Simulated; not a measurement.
# CuVO2, PBE: a self-consistent calculation at fixed positions

Program: an electronic-structure code (development build), plane waves with its own PAW datasets. The cell is a known structure type with other elements put in, at an estimated volume. It was generated, and needn't be a real material.

## Input

Lengths are in Å, energies in eV and positions fractional. Keys for the starting density, mixing and convergence are left out.

```yaml
crystal:
  lattice:
    - [0.703036, -2.851495, 0.0]
    - [0.703036, -1.339078, -2.517519]
    - [5.431295, 2.851495, 0.0]
  atoms:
    - { symbol: Cu, position: [0.0, 0.0, 0.0], spin: 1, spin_axis: [1.0, 0.0, 0.0] }
    - { symbol: V, position: [0.0, 0.5, 0.5], spin: 2, spin_axis: [-0.5, 0.86602, 0.0] }
    - { symbol: O, position: [0.222, 0.889, 0.333] }
    - { symbol: O, position: [0.778, 0.111, 0.667] }
kpoints:
  mp_grid: { grid: [7, 7, 3], shift: [0.5, 0.0, 0.0] }
magnetization:
  noncollinear: true
  spin_orbit: false
scf:
  occupations: { method: methfessel_paxton, width: 0.0931 }
hamiltonian:
  pseudopotentials: { kind: paw }
  xc: pbe
basis:
  ecutwfc: 420
```

## Result

- Free energy: -10673.5179 eV per cell, -2668.3795 eV per atom (its zero depends on the PAW datasets)
- Energy extrapolated to zero smearing: -10673.5176 eV per cell
- Valence electrons: 44
- k-points at the start of the run: 147 (the crystal's symmetry wasn't imposed)
- Spin: spinor wavefunctions
- Total spin moment of the cell: about (-0.9, 1.7, 0.0) μB

Electrons near each atom are the smooth valence density's integral over a sphere (radii in Å: Cu 1.40, V 1.40, O 0.95). The spheres may overlap, only waves up to 11 Å⁻¹ are summed, and the values aren't ionic charges. The spin moments are the program's own, under a smooth weight round each atom that overlaps its neighbours', so an atom can show some of a neighbour's spin and they needn't add up to the total.

| Atom | Electrons | Spin moment (x, y, z), μB |
|---|---|---|
| Cu 1 | 18.51 | -0.04, 0.07, 0.00 |
| V 2 | 13.27 | -0.75, 1.34, 0.00 |
| O 3 | 5.78 | -0.14, 0.25, 0.00 |
| O 4 | 5.78 | -0.14, 0.25, 0.00 |

Long-wave Fourier components of the smooth valence density, as its integral over the cell times exp(-iG·r), in electrons:

| h k l | d, Å | Re | Im |
|---|---|---|---|
| 0 0 1 | 5.895 | 0.71 | 0.00 |
| 0 0 2 | 2.948 | 18.2 | 0.00 |
| 0 1 0 | 2.518 | 12.0 | 0.00 |
| 1 0 -1 | 2.518 | 12.0 | 0.00 |
| 1 1 0 | 2.518 | 12.0 | 0.00 |
| 0 1 1 | 2.444 | 21.4 | 0.00 |
| 1 0 0 | 2.444 | 21.4 | 0.00 |
| 1 1 -1 | 2.444 | 21.4 | 0.00 |
| 0 1 -1 | 2.205 | 12.2 | 0.00 |
| 1 1 1 | 2.205 | 12.2 | 0.00 |
| 1 0 -2 | 2.205 | 12.2 | 0.00 |
| 0 1 2 | 2.065 | -0.21 | 0.00 |
| 1 0 1 | 2.065 | -0.20 | 0.00 |
| 1 1 -2 | 2.065 | -0.21 | 0.00 |

This state isn't known to be the ground state.
